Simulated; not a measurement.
# Cr8Ti4, r2SCAN: a self-consistent calculation at fixed positions

Program: an electronic-structure code (development build), plane waves with its own PAW datasets. The cell is strained, with displaced atoms. It was generated, and needn't be a real material.

## Input

Lengths are in Å, energies in eV and positions fractional. Keys for the starting density, mixing and convergence are left out.

```yaml
crystal:
  lattice:
    - [5.020671, 0.024034, 0.024046]
    - [-2.489522, 4.297179, 0.020531]
    - [0.039029, 0.061011, 8.162344]
  atoms:
    - { symbol: Cr, position: [0.847272, 0.6561, 0.253762] }
    - { symbol: Cr, position: [0.132104, 0.788786, 0.74886] }
    - { symbol: Cr, position: [0.347513, 0.171606, 0.240094] }
    - { symbol: Cr, position: [0.189348, 0.351687, 0.752963] }
    - { symbol: Cr, position: [0.828782, 0.175255, 0.24005] }
    - { symbol: Cr, position: [0.643862, 0.806815, 0.756837] }
    - { symbol: Cr, position: [0.988783, 0.997904, 0.991339] }
    - { symbol: Cr, position: [0.999984, 0.005489, 0.509429] }
    - { symbol: Ti, position: [0.340423, 0.670282, 0.067297] }
    - { symbol: Ti, position: [0.664362, 0.301735, 0.557489] }
    - { symbol: Ti, position: [0.317948, 0.67327, 0.438653] }
    - { symbol: Ti, position: [0.674647, 0.344172, 0.935539] }
kpoints:
  mp_grid: { grid: [4, 4, 3], shift: [0.5, 0.0, 0.5] }
magnetization:
  spin_polarized: false
scf:
  occupations: { method: fermi_dirac }
  lower_state_search: "off"
hamiltonian:
  pseudopotentials: { kind: paw }
  xc: r2scan
basis:
  ecutwfc: 500
```

## Result

- Free energy: -37076.4414 eV per cell, -3089.7035 eV per atom (its zero depends on the PAW datasets)
- Energy extrapolated to zero smearing: -37076.2861 eV per cell
- Valence electrons: 160
- k-points at the start of the run: 24
- Spin: not polarised

Electrons near each atom are the smooth valence density's integral over a sphere (radii in Å: Cr 1.40, Ti 1.40). The spheres may overlap, only waves up to 11 Å⁻¹ are summed, and the values aren't ionic charges.

| Atom | Electrons |
|---|---|
| Cr 1 | 13.67 |
| Cr 2 | 13.74 |
| Cr 3 | 13.64 |
| Cr 4 | 13.79 |
| Cr 5 | 13.70 |
| Cr 6 | 13.76 |
| Cr 7 | 13.67 |
| Cr 8 | 13.57 |
| Ti 9 | 10.79 |
| Ti 10 | 10.76 |
| Ti 11 | 10.77 |
| Ti 12 | 10.81 |

Long-wave Fourier components of the smooth valence density, as its integral over the cell times exp(-iG·r), in electrons:

| h k l | d, Å | Re | Im |
|---|---|---|---|
| 0 0 1 | 8.161 | 1.71 | 1.10 |
| 1 0 0 | 4.356 | 15.4 | 0.77 |
| 1 -1 0 | 4.320 | 10.5 | -0.15 |
| 0 1 0 | 4.309 | 10.1 | 1.48 |
| 0 0 2 | 4.081 | -19.2 | -1.04 |
| 1 0 1 | 3.868 | 6.53 | 2.51 |
| 0 1 1 | 3.834 | -11.5 | -2.30 |
| 1 -1 1 | 3.819 | -6.67 | 4.88 |
| 1 0 -1 | 3.818 | -8.33 | 0.73 |
| 1 -1 -1 | 3.817 | 12.1 | -3.16 |
| 0 1 -1 | 3.787 | 9.25 | 2.66 |
| 1 0 2 | 3.002 | -0.96 | 1.74 |
| 0 1 2 | 2.985 | 3.36 | -4.82 |
| 1 -1 2 | 2.967 | 1.29 | 2.87 |

This state isn't known to be the ground state.
